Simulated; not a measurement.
# COs, a composed functional: a self-consistent calculation at fixed positions

Program: an electronic-structure code (development build), plane waves with its own PAW datasets. The cell is a known structure type with other elements put in, at an estimated volume. It was generated, and needn't be a real material.

## Input

Lengths are in Å, energies in eV and positions fractional. Keys for the starting density, mixing and convergence are left out.

```yaml
crystal:
  lattice:
    - [0.0, 2.234689, 2.234689]
    - [2.234689, 0.0, 2.234689]
    - [2.234689, 2.234689, 0.0]
  atoms:
    - { symbol: C, position: [0.25, 0.25, 0.25] }
    - { symbol: Os, position: [0.0, 0.0, 0.0] }
kpoints:
  mp_grid: { grid: [7, 7, 7], shift: [0.0, 0.0, 0.0] }
magnetization:
  spin_polarized: false
scf:
  occupations: { method: fermi_dirac }
  lower_state_search: "off"
hamiltonian:
  pseudopotentials: { kind: paw }
  xc: { exchange: { pbe: 0.66, slater: 0.34 }, correlation: pbesol }
basis:
  ecutwfc: 420
```

## Result

- Free energy: -11524.8507 eV per cell, -5762.4254 eV per atom (its zero depends on the PAW datasets)
- Energy extrapolated to zero smearing: -11524.8457 eV per cell
- Valence electrons: 20
- k-points at the start of the run: 20
- Spin: not polarised

Electrons near each atom are the smooth valence density's integral over a sphere (radii in Å: C 1.06, Os 1.40). The spheres may overlap, only waves up to 11 Å⁻¹ are summed, and the values aren't ionic charges.

| Atom | Electrons |
|---|---|
| C 1 | 4.48 |
| Os 2 | 15.70 |

Long-wave Fourier components of the smooth valence density, as its integral over the cell times exp(-iG·r), in electrons:

| h k l | d, Å | Re | Im |
|---|---|---|---|
| 0 0 1 | 2.580 | 7.62 | -2.01 |
| 0 1 0 | 2.580 | 7.62 | -2.01 |
| 1 0 0 | 2.580 | 7.62 | -2.01 |
| 1 1 1 | 2.580 | 7.62 | 2.01 |
| 0 1 1 | 2.235 | 4.71 | 0.00 |
| 1 0 1 | 2.235 | 4.71 | 0.00 |
| 1 1 0 | 2.235 | 4.71 | 0.00 |
| 0 1 -1 | 1.580 | 3.59 | 0.00 |
| 1 0 -1 | 1.580 | 3.59 | 0.00 |
| 1 1 2 | 1.580 | 3.59 | 0.00 |
| 1 -1 0 | 1.580 | 3.59 | 0.00 |
| 1 2 1 | 1.580 | 3.59 | 0.00 |
| 2 1 1 | 1.580 | 3.59 | 0.00 |
| 0 1 2 | 1.348 | 1.79 | 0.23 |

This state isn't known to be the ground state.
